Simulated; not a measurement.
# Ga4As4, PBE: a self-consistent calculation at fixed positions

Program: an electronic-structure code (development build), plane waves with its own PAW datasets. The cell is strained, with displaced atoms. It was generated, and needn't be a real material.

## Input

Lengths are in Å, energies in eV and positions fractional. Keys for the starting density, mixing and convergence are left out.

```yaml
crystal:
  lattice:
    - [0.004375, 0.045134, 5.676723]
    - [5.572802, -0.02492, 0.004375]
    - [2.763668, 5.438919, 2.885683]
  atoms:
    - { symbol: Ga, position: [0.967099, 0.004203, 0.005578] }
    - { symbol: Ga, position: [0.513726, 0.495059, 0.995574] }
    - { symbol: Ga, position: [0.817948, 0.279755, 0.443735] }
    - { symbol: Ga, position: [0.247082, 0.742414, 0.507921] }
    - { symbol: As, position: [0.125926, 0.168213, 0.2177] }
    - { symbol: As, position: [0.645515, 0.625757, 0.236804] }
    - { symbol: As, position: [0.868231, 0.366383, 0.766259] }
    - { symbol: As, position: [0.370549, 0.896084, 0.742045] }
kpoints:
  mp_grid: { grid: [4, 4, 4], shift: [0.0, 0.0, 0.5] }
magnetization:
  spin_polarized: false
scf:
  occupations: { method: fermi_dirac, width: 0.1348 }
  lower_state_search: "off"
hamiltonian:
  pseudopotentials: { kind: paw }
  xc: pbe
basis:
  ecutwfc: 420
```

## Result

- Free energy: -34557.1500 eV per cell, -4319.6438 eV per atom (its zero depends on the PAW datasets)
- Energy extrapolated to zero smearing: -34557.1471 eV per cell
- Valence electrons: 112
- k-points at the start of the run: 32
- Spin: not polarised

Electrons near each atom are the smooth valence density's integral over a sphere (radii in Å: Ga 1.40, As 1.40). The spheres may overlap, only waves up to 11 Å⁻¹ are summed, and the values aren't ionic charges.

| Atom | Electrons |
|---|---|
| Ga 1 | 12.48 |
| Ga 2 | 12.36 |
| Ga 3 | 12.51 |
| Ga 4 | 12.08 |
| As 5 | 14.57 |
| As 6 | 14.38 |
| As 7 | 14.43 |
| As 8 | 14.16 |

Long-wave Fourier components of the smooth valence density, as its integral over the cell times exp(-iG·r), in electrons:

| h k l | d, Å | Re | Im |
|---|---|---|---|
| 0 0 1 | 5.428 | 5.08 | -3.15 |
| 1 0 1 | 5.064 | 3.00 | 1.77 |
| 1 0 0 | 4.997 | 5.63 | 3.37 |
| 0 1 0 | 4.976 | -3.65 | -4.24 |
| 0 1 1 | 4.939 | -2.87 | 0.13 |
| 1 1 1 | 3.980 | 0.25 | 4.46 |
| 1 -1 0 | 3.973 | -0.40 | 3.82 |
| 1 -1 1 | 3.234 | 42.8 | -39.6 |
| 1 1 2 | 3.217 | 37.0 | 43.7 |
| 1 1 0 | 3.202 | 31.3 | -45.2 |
| 1 -1 -1 | 3.179 | 34.8 | 37.7 |
| 1 0 2 | 3.074 | -7.43 | 0.22 |
| 0 1 -1 | 3.048 | 4.99 | -6.98 |
| 1 0 -1 | 3.029 | -6.09 | 7.12 |

This state isn't known to be the ground state.
